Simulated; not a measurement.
# K2F4, PBE: a self-consistent calculation at fixed positions

Program: an electronic-structure code (development build), plane waves with its own PAW datasets. The cell is a known structure type with other elements put in, at an estimated volume. It was generated, and needn't be a real material.

## Input

Lengths are in Å, energies in eV and positions fractional. Keys for the starting density, mixing and convergence are left out.

```yaml
crystal:
  lattice:
    - [5.827246, 0.0, 0.0]
    - [0.0, 5.827246, 0.0]
    - [0.0, 0.0, 3.958362]
  atoms:
    - { symbol: K, position: [0.0, 0.0, 0.0] }
    - { symbol: K, position: [0.5, 0.5, 0.5] }
    - { symbol: F, position: [0.3053, 0.3053, 0.0] }
    - { symbol: F, position: [0.1947, 0.8053, 0.5] }
    - { symbol: F, position: [0.6947, 0.6947, 0.0] }
    - { symbol: F, position: [0.8053, 0.1947, 0.5] }
kpoints:
  mp_grid: { grid: [3, 3, 5], shift: [0.5, 0.5, 0.5] }
magnetization:
  spin_polarized: false
scf:
  occupations: { method: fermi_dirac }
  lower_state_search: "off"
hamiltonian:
  pseudopotentials: { kind: paw }
  xc: pbe
basis:
  ecutwfc: 420
```

## Result

- Free energy: -6307.4388 eV per cell, -1051.2398 eV per atom (its zero depends on the PAW datasets)
- Energy extrapolated to zero smearing: -6307.1607 eV per cell
- Valence electrons: 46
- k-points at the start of the run: 9
- Spin: not polarised

Electrons near each atom are the smooth valence density's integral over a sphere (radii in Å: K 1.40, F 0.96). The spheres may overlap, only waves up to 11 Å⁻¹ are summed, and the values aren't ionic charges.

| Atom | Electrons |
|---|---|
| K 1 | 7.89 |
| K 2 | 7.89 |
| F 3 | 6.50 |
| F 4 | 6.50 |
| F 5 | 6.50 |
| F 6 | 6.50 |

Long-wave Fourier components of the smooth valence density, as its integral over the cell times exp(-iG·r), in electrons:

| h k l | d, Å | Re | Im |
|---|---|---|---|
| 1 1 0 | 4.120 | 15.6 | 0.00 |
| 1 -1 0 | 4.120 | 15.6 | 0.00 |
| 0 1 1 | 3.274 | 3.20 | 0.00 |
| 0 1 -1 | 3.274 | 3.20 | 0.00 |
| 1 0 1 | 3.274 | 3.20 | 0.00 |
| 1 0 -1 | 3.274 | 3.20 | 0.00 |
| 0 2 0 | 2.914 | -6.50 | 0.00 |
| 2 0 0 | 2.914 | -6.50 | 0.00 |
| 1 1 1 | 2.855 | -18.7 | 0.00 |
| 1 1 -1 | 2.855 | -18.7 | 0.00 |
| 1 -1 1 | 2.855 | 18.7 | 0.00 |
| 1 -1 -1 | 2.855 | 18.7 | 0.00 |
| 1 2 0 | 2.606 | 12.0 | 0.00 |
| 1 -2 0 | 2.606 | -12.0 | 0.00 |

This state isn't known to be the ground state.
